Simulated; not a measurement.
# Pb2Ti2O6, PBE +U: a self-consistent calculation at fixed positions

Program: an electronic-structure code (development build), plane waves with its own PAW datasets. The cell matches entry 2107524 of the Crystallography Open Database, at 0.979 times its volume per atom.

## Input

Lengths are in Å, energies in eV and positions fractional. Keys for the starting density, mixing and convergence are left out.

```yaml
crystal:
  lattice:
    - [3.89367527, 0.0, 4.07380654]
    - [0.0, 3.89367527, 0.0]
    - [3.89367527, 0.0, -4.07380654]
  atoms:
    - { symbol: Pb, position: [0.0, 0.0, 0.0] }
    - { symbol: Pb, position: [0.5, 0.0, 0.5] }
    - { symbol: Ti, position: [0.01625, 0.5, 0.48375] }
    - { symbol: Ti, position: [0.51625, 0.5, 0.98375] }
    - { symbol: O, position: [0.298, 0.5, 0.202] }
    - { symbol: O, position: [0.798, 0.5, 0.702] }
    - { symbol: O, position: [0.048, 0.0, 0.452] }
    - { symbol: O, position: [0.548, 0.0, 0.952] }
    - { symbol: O, position: [0.298, 0.5, 0.702] }
    - { symbol: O, position: [0.798, 0.5, 0.202] }
kpoints:
  mp_grid: { grid: [3, 5, 3], shift: [0.5, 0.5, 0.5] }
magnetization:
  spin_polarized: true
scf:
  occupations: { method: fermi_dirac }
hamiltonian:
  pseudopotentials: { kind: paw }
  xc: pbe
  hubbard:
    projectors: all-electron-ortho-atomic
    sites: [{ species: Ti, l: d, u: 5.86, j: 0.53 }]
basis:
  ecutwfc: 420
```

## Result

- Free energy: -32215.7136 eV per cell, -3221.5714 eV per atom (its zero depends on the PAW datasets)
- Energy extrapolated to zero smearing: -32215.7136 eV per cell
- Valence electrons: 88
- k-points at the start of the run: 12
- Spin: collinear, with every site's spin moment under 0.01 μB

Electrons near each atom are the smooth valence density's integral over a sphere (radii in Å: Pb 1.40, Ti 1.40, O 0.95). The spheres may overlap, only waves up to 11 Å⁻¹ are summed, and the values aren't ionic charges.

| Atom | Electrons |
|---|---|
| Pb 1 | 11.84 |
| Pb 2 | 11.84 |
| Ti 3 | 11.99 |
| Ti 4 | 11.99 |
| O 5 | 5.74 |
| O 6 | 5.74 |
| O 7 | 5.75 |
| O 8 | 5.75 |
| O 9 | 5.75 |
| O 10 | 5.75 |

Long-wave Fourier components of the smooth valence density, as its integral over the cell times exp(-iG·r), in electrons:

| h k l | d, Å | Re | Im |
|---|---|---|---|
| 1 0 -1 | 4.074 | -6.40 | 9.28 |
| 0 1 0 | 3.894 | -8.52 | 0.00 |
| 1 0 1 | 3.894 | -8.52 | 0.00 |
| 0 0 2 | 2.815 | 20.0 | -2.18 |
| 1 1 -1 | 2.815 | 20.0 | 2.18 |
| 1 -1 -1 | 2.815 | 20.0 | 2.18 |
| 2 0 0 | 2.815 | 20.0 | 2.18 |
| 1 1 1 | 2.753 | 18.2 | 0.00 |
| 1 -1 1 | 2.753 | 18.2 | 0.00 |
| 0 1 2 | 2.281 | 17.5 | 10.1 |
| 0 1 -2 | 2.281 | 17.5 | -10.1 |
| 2 1 0 | 2.281 | 17.5 | -10.1 |
| 2 -1 0 | 2.281 | 17.5 | -10.1 |
| 2 0 -2 | 2.037 | 24.4 | -21.5 |

This state isn't known to be the ground state.
